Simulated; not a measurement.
# Li2GeTeO6, a composed functional: a self-consistent calculation at fixed positions

Program: an electronic-structure code (development build), plane waves with its own PAW datasets. The cell matches entry 7710433 of the Crystallography Open Database, at 1.012 times its volume per atom.

## Input

Lengths are in Å, energies in eV and positions fractional. Keys for the starting density, mixing and convergence are left out.

```yaml
crystal:
  lattice:
    - [2.508225, 4.34437, 0.0]
    - [-2.508225, 4.34437, 0.0]
    - [0.0, -2.896247, 4.797889]
  atoms:
    - { symbol: Li, position: [0.30167, 0.30167, 0.90501] }
    - { symbol: Li, position: [0.03233, 0.03233, 0.09699] }
    - { symbol: Ge, position: [0.50701, 0.50701, 0.52103] }
    - { symbol: Te, position: [0.82695, 0.82695, 0.48085] }
    - { symbol: O, position: [0.873, 0.617, 0.725] }
    - { symbol: O, position: [0.235, 0.873, 0.725] }
    - { symbol: O, position: [0.617, 0.235, 0.725] }
    - { symbol: O, position: [0.103, 0.455, 0.275] }
    - { symbol: O, position: [0.717, 0.103, 0.275] }
    - { symbol: O, position: [0.455, 0.717, 0.275] }
kpoints:
  mp_grid: { grid: [4, 4, 4], shift: [0.0, 0.0, 0.5] }
magnetization:
  spin_polarized: false
scf:
  occupations: { method: methfessel_paxton, width: 0.0383 }
  lower_state_search: "off"
hamiltonian:
  pseudopotentials: { kind: paw }
  xc: { exchange: { rpbe: 0.35, pbe: 0.65 }, correlation: pbe }
basis:
  ecutwfc: 420
```

## Result

- Free energy: -15098.9267 eV per cell, -1509.8927 eV per atom (its zero depends on the PAW datasets)
- Energy extrapolated to zero smearing: -15098.9267 eV per cell
- Valence electrons: 72
- k-points at the start of the run: 12
- Spin: not polarised

Electrons near each atom are the smooth valence density's integral over a sphere (radii in Å: Li 1.40, Ge 1.40, Te 1.40, O 0.95). The spheres may overlap, only waves up to 11 Å⁻¹ are summed, and the values aren't ionic charges.

| Atom | Electrons |
|---|---|
| Li 1 | 3.01 |
| Li 2 | 3.08 |
| Ge 3 | 14.39 |
| Te 4 | 15.37 |
| O 5 | 5.79 |
| O 6 | 5.79 |
| O 7 | 5.79 |
| O 8 | 5.79 |
| O 9 | 5.79 |
| O 10 | 5.79 |

Long-wave Fourier components of the smooth valence density, as its integral over the cell times exp(-iG·r), in electrons:

| h k l | d, Å | Re | Im |
|---|---|---|---|
| 0 0 1 | 4.798 | -24.9 | 0.05 |
| 0 1 0 | 4.159 | -5.89 | 10.6 |
| 1 0 0 | 4.159 | -5.89 | 10.6 |
| 1 1 -1 | 4.159 | -5.89 | -10.6 |
| 1 1 0 | 3.719 | 6.35 | 10.7 |
| 0 1 -1 | 3.719 | 6.35 | -10.7 |
| 1 0 -1 | 3.719 | 6.35 | -10.7 |
| 0 1 1 | 2.771 | 6.58 | -11.1 |
| 1 0 1 | 2.771 | 6.58 | -11.1 |
| 1 1 -2 | 2.771 | 6.58 | 11.1 |
| 1 2 -1 | 2.508 | 8.47 | 0.08 |
| 1 -1 0 | 2.508 | 8.47 | 0.08 |
| 2 1 -1 | 2.508 | 8.47 | -0.08 |
| 0 1 -2 | 2.400 | -3.22 | 3.87 |

This state isn't known to be the ground state.
